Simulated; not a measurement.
# As, PBE: a self-consistent calculation at fixed positions

Program: an electronic-structure code (development build), plane waves with its own PAW datasets. The cell is a known structure type with other elements put in, at an estimated volume. It was generated, and needn't be a real material.

## Input

Lengths are in Å, energies in eV and positions fractional. Keys for the starting density, mixing and convergence are left out.

```yaml
crystal:
  lattice:
    - [-2.135617, 2.135617, 2.29769]
    - [2.135617, -2.135617, 2.29769]
    - [2.135617, 2.135617, -2.29769]
  atoms:
    - { symbol: As, position: [0.0, 0.0, 0.0] }
kpoints:
  mp_grid: { grid: [6, 6, 6], shift: [0.0, 0.0, 0.0] }
magnetization:
  spin_polarized: false
scf:
  occupations: { method: fermi_dirac }
  lower_state_search: "off"
hamiltonian:
  pseudopotentials: { kind: paw }
  xc: pbe
basis:
  ecutwfc: 420
```

## Result

- Free energy: -4854.0637 eV per cell, -4854.0637 eV per atom (its zero depends on the PAW datasets)
- Energy extrapolated to zero smearing: -4854.0360 eV per cell
- Valence electrons: 15
- k-points at the start of the run: 30
- Spin: not polarised

Electrons near each atom are the smooth valence density's integral over a sphere (radii in Å: As 1.40). The spheres may overlap, only waves up to 11 Å⁻¹ are summed, and the values aren't ionic charges.

| Atom | Electrons |
|---|---|
| As 1 | 13.34 |

Long-wave Fourier components of the smooth valence density, as its integral over the cell times exp(-iG·r), in electrons:

| h k l | d, Å | Re | Im |
|---|---|---|---|
| 0 1 0 | 3.128 | 10.1 | 0.00 |
| 0 1 -1 | 3.128 | 10.1 | 0.00 |
| 1 0 0 | 3.128 | 10.1 | 0.00 |
| 1 0 -1 | 3.128 | 10.1 | 0.00 |
| 0 0 1 | 3.020 | 9.92 | 0.00 |
| 1 -1 0 | 3.020 | 9.92 | 0.00 |
| 1 1 -1 | 2.298 | 8.10 | 0.00 |
| 1 -1 1 | 2.136 | 7.61 | 0.00 |
| 1 -1 -1 | 2.136 | 7.61 | 0.00 |
| 0 2 -1 | 1.829 | 6.56 | 0.00 |
| 1 1 0 | 1.829 | 6.56 | 0.00 |
| 1 1 -2 | 1.829 | 6.56 | 0.00 |
| 2 0 -1 | 1.829 | 6.56 | 0.00 |
| 0 1 1 | 1.764 | 6.30 | 0.00 |

This state isn't known to be the ground state.
